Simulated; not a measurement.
# Se4ZnIn2S, LDA: a self-consistent calculation at fixed positions

Program: an electronic-structure code (development build), plane waves with its own PAW datasets. The cell is a crystal's, with a point defect. It was generated, and needn't be a real material.

## Input

Lengths are in Å, energies in eV and positions fractional. Keys for the starting density, mixing and convergence are left out.

```yaml
crystal:
  lattice:
    - [-0.024539, 5.894799, -0.057763]
    - [5.938066, -0.024539, -0.026243]
    - [2.983626, 2.994257, -6.053048]
  atoms:
    - { symbol: Se, position: [0.377445, 0.393285, 0.724917] }
    - { symbol: Se, position: [0.620565, 0.083781, 0.249286] }
    - { symbol: Se, position: [0.908661, 0.881799, 0.714368] }
    - { symbol: Se, position: [0.145002, 0.633477, 0.269926] }
    - { symbol: Zn, position: [0.001948, 0.999419, 0.022088] }
    - { symbol: In, position: [0.769026, 0.252944, 0.501452] }
    - { symbol: In, position: [0.490755, 0.520201, 0.99448] }
    - { symbol: S, position: [0.127854, 0.030341, 0.270842] }
kpoints:
  mp_grid: { grid: [4, 4, 3], shift: [0.0, 0.0, 0.5] }
magnetization:
  spin_polarized: false
scf:
  occupations: { method: gaussian, width: 0.0259 }
  lower_state_search: "off"
hamiltonian:
  pseudopotentials: { kind: paw }
  xc: lda
total_charge: -2
basis:
  ecutwfc: 420
```

## Result

- Free energy: -36548.7596 eV per cell, -4568.5949 eV per atom (its zero depends on the PAW datasets)
- Energy extrapolated to zero smearing: -36548.7590 eV per cell
- Valence electrons: 110
- k-points at the start of the run: 26
- Spin: not polarised

Electrons near each atom are the smooth valence density's integral over a sphere (radii in Å: Se 1.40, Zn 1.40, In 1.40, S 1.32). The spheres may overlap, only waves up to 11 Å⁻¹ are summed, and the values aren't ionic charges.

| Atom | Electrons |
|---|---|
| Se 1 | 15.11 |
| Se 2 | 15.08 |
| Se 3 | 15.11 |
| Se 4 | 15.25 |
| Zn 5 | 11.44 |
| In 6 | 11.71 |
| In 7 | 11.63 |
| S 8 | 5.48 |

Long-wave Fourier components of the smooth valence density, as its integral over the cell times exp(-iG·r), in electrons:

| h k l | d, Å | Re | Im |
|---|---|---|---|
| 0 0 1 | 6.010 | 2.84 | -6.36 |
| 0 1 1 | 5.343 | 1.91 | -0.04 |
| 1 0 1 | 5.333 | -6.51 | -11.3 |
| 0 1 0 | 5.305 | 6.47 | -6.01 |
| 1 0 0 | 5.251 | 4.46 | 2.82 |
| 1 -1 0 | 4.201 | 13.1 | 3.35 |
| 1 1 1 | 4.165 | 4.90 | -2.16 |
| 1 1 2 | 3.457 | 27.4 | -46.2 |
| 1 -1 1 | 3.455 | 24.7 | 43.6 |
| 1 -1 -1 | 3.431 | 19.7 | -41.6 |
| 1 1 0 | 3.392 | 30.5 | 41.4 |
| 1 0 2 | 3.344 | 3.12 | 10.3 |
| 0 1 2 | 3.335 | -5.39 | -14.3 |
| 0 1 -1 | 3.308 | -0.55 | 15.0 |

This state isn't known to be the ground state.
